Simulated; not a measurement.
# Cr2RhB2, HSE06: a self-consistent calculation at fixed positions

Program: an electronic-structure code (development build), plane waves with its own PAW datasets. The cell is a known structure type with other elements put in, at an estimated volume. It was generated, and needn't be a real material.

## Input

Lengths are in Å, energies in eV and positions fractional. Keys for the starting density, mixing and convergence are left out.

```yaml
crystal:
  lattice:
    - [0.0, 3.419514, 0.0]
    - [3.419514, 0.0, 0.0]
    - [1.709757, 1.709757, -4.913095]
  atoms:
    - { symbol: Cr, position: [0.75, 0.25, 0.5], spin: 3.0 }
    - { symbol: Cr, position: [0.25, 0.75, 0.5], spin: 3.0 }
    - { symbol: Rh, position: [0.0, 0.0, 0.0], spin: 1.0 }
    - { symbol: B, position: [0.319, 0.319, 0.362], spin: 0.0 }
    - { symbol: B, position: [0.681, 0.681, 0.638], spin: 0.0 }
kpoints:
  mp_grid: { grid: [6, 6, 4], shift: [0, 0, 0] }
magnetization:
  spin_polarized: true
scf:
  occupations: { method: fermi_dirac }
hamiltonian:
  pseudopotentials: { kind: paw }
  xc: hse06
basis:
  ecutwfc: 420
```

## Result

- Free energy: -13463.0835 eV per cell, -2692.6167 eV per atom (its zero depends on the PAW datasets)
- Energy extrapolated to zero smearing: -13463.0568 eV per cell
- Valence electrons: 51
- k-points at the start of the run: 47
- Spin: collinear
- Total spin moment of the cell: about 0.8 μB

Electrons near each atom are the smooth valence density's integral over a sphere (radii in Å: Cr 1.40, Rh 1.40, B 1.15). The spheres may overlap, only waves up to 11 Å⁻¹ are summed, and the values aren't ionic charges. The spin moments are the program's own, from other spheres that don't overlap.

| Atom | Electrons | Spin moment, μB |
|---|---|---|
| Cr 1 | 15.14 | -0.24 |
| Cr 2 | 15.14 | -0.24 |
| Rh 3 | 15.75 | 1.44 |
| B 4 | 3.83 | 0.04 |
| B 5 | 3.83 | 0.04 |

Long-wave Fourier components of the smooth valence density, as its integral over the cell times exp(-iG·r), in electrons:

| h k l | d, Å | Re | Im |
|---|---|---|---|
| 0 0 1 | 4.913 | -12.7 | 0.00 |
| 0 1 0 | 3.229 | 9.96 | 0.00 |
| 0 1 1 | 3.229 | 9.95 | 0.00 |
| 1 0 0 | 3.229 | 9.96 | 0.00 |
| 1 0 1 | 3.229 | 9.95 | 0.00 |
| 0 0 2 | 2.457 | 25.0 | 0.00 |
| 1 1 1 | 2.418 | -5.25 | 0.00 |
| 1 -1 0 | 2.418 | -5.25 | 0.00 |
| 0 1 2 | 2.365 | 10.2 | 0.00 |
| 0 1 -1 | 2.365 | 10.2 | 0.00 |
| 1 0 2 | 2.365 | 10.2 | 0.00 |
| 1 0 -1 | 2.365 | 10.2 | 0.00 |
| 1 1 0 | 2.170 | 20.7 | 0.00 |
| 1 1 2 | 2.170 | 20.7 | 0.00 |

This state isn't known to be the ground state.
